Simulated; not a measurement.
# Ir4Cm2, PBE: a self-consistent calculation at fixed positions

Program: an electronic-structure code (development build), plane waves with its own PAW datasets. The cell is disordered. It was generated, and needn't be a real material.

## Input

Lengths are in Å, energies in eV and positions fractional. Keys for the starting density, mixing and convergence are left out.

```yaml
crystal:
  lattice:
    - [4.807343, -0.43598, -0.257212]
    - [0.048832, 5.519556, -0.00792]
    - [0.458613, 0.03864, 4.226941]
  atoms:
    - { symbol: Ir, position: [0.478348, 0.043928, 0.446216] }
    - { symbol: Ir, position: [0.310063, 0.799269, 0.943074] }
    - { symbol: Ir, position: [0.511374, 0.586964, 0.438959] }
    - { symbol: Ir, position: [0.021126, 0.740914, 0.458235] }
    - { symbol: Cm, position: [0.345897, 0.311106, 0.952464] }
    - { symbol: Cm, position: [0.828376, 0.026503, 0.927843] }
kpoints:
  mp_grid: { grid: [4, 3, 4], shift: [0.5, 0.0, 0.0] }
magnetization:
  spin_polarized: false
scf:
  occupations: { method: fermi_dirac }
  lower_state_search: "off"
hamiltonian:
  pseudopotentials: { kind: paw }
  xc: pbe
basis:
  ecutwfc: 420
```

## Result

- Free energy: -80121.6800 eV per cell, -13353.6133 eV per atom (its zero depends on the PAW datasets)
- Energy extrapolated to zero smearing: -80121.2820 eV per cell
- Valence electrons: 104
- k-points at the start of the run: 24
- Spin: not polarised

Electrons near each atom are the smooth valence density's integral over a sphere (radii in Å: Ir 1.40, Cm 1.40). The spheres may overlap, only waves up to 11 Å⁻¹ are summed, and the values aren't ionic charges.

| Atom | Electrons |
|---|---|
| Ir 1 | 16.40 |
| Ir 2 | 16.52 |
| Ir 3 | 16.27 |
| Ir 4 | 16.19 |
| Cm 5 | 16.04 |
| Cm 6 | 15.98 |

Long-wave Fourier components of the smooth valence density, as its integral over the cell times exp(-iG·r), in electrons:

| h k l | d, Å | Re | Im |
|---|---|---|---|
| 0 1 0 | 5.501 | 14.0 | 15.5 |
| 1 0 0 | 4.811 | -19.9 | -14.5 |
| 0 0 1 | 4.245 | -0.70 | 1.47 |
| 1 -1 0 | 3.778 | 0.82 | -1.75 |
| 1 1 0 | 3.483 | 8.22 | 17.2 |
| 0 1 1 | 3.382 | 12.3 | -9.51 |
| 0 1 -1 | 3.340 | 4.18 | -19.0 |
| 1 0 1 | 3.273 | 6.17 | -3.52 |
| 1 0 -1 | 3.101 | 3.08 | -10.6 |
| 1 -1 1 | 2.871 | -1.05 | 15.8 |
| 1 -1 -1 | 2.776 | 9.50 | 13.7 |
| 1 1 1 | 2.758 | 5.36 | 6.09 |
| 0 2 0 | 2.751 | -2.32 | -5.47 |
| 1 1 -1 | 2.632 | 9.51 | -0.71 |

This state isn't known to be the ground state.
